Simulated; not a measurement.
# Ru3B2Th, a composed functional: a self-consistent calculation at fixed positions

Program: an electronic-structure code (development build), plane waves with its own PAW datasets. The cell is strained, with displaced atoms. It was generated, and needn't be a real material.

## Input

Lengths are in Å, energies in eV and positions fractional. Keys for the starting density, mixing and convergence are left out.

```yaml
crystal:
  lattice:
    - [5.589616, 0.025732, -0.155995]
    - [-2.772524, 4.789732, 0.100763]
    - [-0.086633, 0.014599, 3.146231]
  atoms:
    - { symbol: Ru, position: [0.538006, 0.05145, 0.507462] }
    - { symbol: Ru, position: [0.524654, 0.465827, 0.483918] }
    - { symbol: Ru, position: [0.018887, 0.528327, 0.452013] }
    - { symbol: B, position: [0.348521, 0.667575, 0.035502] }
    - { symbol: B, position: [0.658562, 0.321799, 0.950788] }
    - { symbol: Th, position: [0.995717, 0.006743, 0.022894] }
kpoints:
  mp_grid: { grid: [4, 4, 6], shift: [0.0, 0.5, 0.5] }
magnetization:
  spin_polarized: false
scf:
  occupations: { method: gaussian, width: 0.0113 }
  lower_state_search: "off"
hamiltonian:
  pseudopotentials: { kind: paw }
  xc: { exchange: r2scan, correlation: pbesol }
basis:
  ecutwfc: 500
```

## Result

- Free energy: -31270.3869 eV per cell, -5211.7312 eV per atom (its zero depends on the PAW datasets)
- Energy extrapolated to zero smearing: -31270.3867 eV per cell
- Valence electrons: 66
- k-points at the start of the run: 48
- Spin: not polarised

Electrons near each atom are the smooth valence density's integral over a sphere (radii in Å: Ru 1.40, B 1.15, Th 1.40). The spheres may overlap, only waves up to 11 Å⁻¹ are summed, and the values aren't ionic charges.

| Atom | Electrons |
|---|---|
| Ru 1 | 15.76 |
| Ru 2 | 15.76 |
| Ru 3 | 15.43 |
| B 4 | 2.80 |
| B 5 | 3.59 |
| Th 6 | 8.66 |

Long-wave Fourier components of the smooth valence density, as its integral over the cell times exp(-iG·r), in electrons:

| h k l | d, Å | Re | Im |
|---|---|---|---|
| 1 0 0 | 4.847 | -7.61 | 3.86 |
| 1 -1 0 | 4.807 | -8.51 | -5.96 |
| 0 1 0 | 4.802 | -7.83 | -5.01 |
| 0 0 1 | 3.143 | -22.8 | -4.02 |
| 2 -1 0 | 2.792 | -2.40 | 3.91 |
| 1 1 0 | 2.789 | -1.70 | 8.14 |
| 1 -2 0 | 2.766 | -1.58 | 3.62 |
| 1 -1 -1 | 2.696 | 10.6 | 3.78 |
| 1 0 -1 | 2.690 | 11.2 | 0.33 |
| 0 1 1 | 2.641 | 10.9 | 6.22 |
| 0 1 -1 | 2.618 | 8.87 | -0.38 |
| 1 0 1 | 2.586 | 9.03 | -4.70 |
| 1 -1 1 | 2.569 | 10.1 | 5.18 |
| 2 0 0 | 2.424 | 23.0 | -7.69 |

This state isn't known to be the ground state.
